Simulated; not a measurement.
# AgN2Co, a composed functional: a self-consistent calculation at fixed positions

Program: an electronic-structure code (development build), plane waves with its own PAW datasets. The cell is a known structure type with other elements put in, at an estimated volume. It was generated, and needn't be a real material.

## Input

Lengths are in Å, energies in eV and positions fractional. Keys for the starting density, mixing and convergence are left out.

```yaml
crystal:
  lattice:
    - [1.50115262, 2.60007127, 0.0]
    - [-1.50115262, 2.60007127, 0.0]
    - [0.0, -1.73338151, 5.88923532]
  atoms:
    - { symbol: Ag, position: [0.0, 0.0, 0.0] }
    - { symbol: "N", position: [0.142, 0.142, 0.426] }
    - { symbol: "N", position: [0.26, 0.26, 0.78] }
    - { symbol: Co, position: [0.858, 0.858, 0.574], spin: 3.0 }
kpoints:
  mp_grid: { grid: [7, 7, 3], shift: [0, 0, 0] }
magnetization:
  spin_polarized: true
scf:
  occupations: { method: fermi_dirac }
hamiltonian:
  pseudopotentials: { kind: paw }
  xc: { exchange: pbe, correlation: pbe, exx: { coeff: 0.268 } }
basis:
  ecutwfc: 420
```

## Result

- Free energy: -13479.7041 eV per cell, -3369.9260 eV per atom (its zero depends on the PAW datasets)
- Energy extrapolated to zero smearing: -13479.6996 eV per cell
- Valence electrons: 46
- k-points at the start of the run: 44
- Spin: collinear
- Total spin moment of the cell: about 1.5 μB

Electrons near each atom are the smooth valence density's integral over a sphere (radii in Å: Ag 1.40, N 1.02, Co 1.39). The spheres may overlap, only waves up to 11 Å⁻¹ are summed, and the values aren't ionic charges. The spin moments are the program's own, from other spheres that don't overlap.

| Atom | Electrons | Spin moment, μB |
|---|---|---|
| Ag 1 | 18.32 | -0.09 |
| N 2 | 4.71 | -0.20 |
| N 3 | 4.78 | -0.35 |
| Co 4 | 17.29 | 2.08 |

Long-wave Fourier components of the smooth valence density, as its integral over the cell times exp(-iG·r), in electrons:

| h k l | d, Å | Re | Im |
|---|---|---|---|
| 0 0 1 | 5.889 | -0.14 | 9.30 |
| 0 0 2 | 2.945 | 18.7 | -5.91 |
| 1 1 -1 | 2.572 | 20.0 | -3.83 |
| 0 1 0 | 2.572 | 19.9 | 3.85 |
| 1 0 0 | 2.572 | 20.0 | 3.84 |
| 1 1 0 | 2.494 | 5.11 | 8.64 |
| 0 1 -1 | 2.494 | 5.14 | -8.65 |
| 1 0 -1 | 2.494 | 5.13 | -8.64 |
| 1 1 -2 | 2.241 | 0.36 | 3.90 |
| 0 1 1 | 2.241 | 0.36 | -3.93 |
| 1 0 1 | 2.241 | 0.36 | -3.91 |
| 1 1 1 | 2.094 | 5.30 | -9.56 |
| 0 1 -2 | 2.094 | 5.28 | 9.55 |
| 1 0 -2 | 2.094 | 5.30 | 9.56 |

This state isn't known to be the ground state.
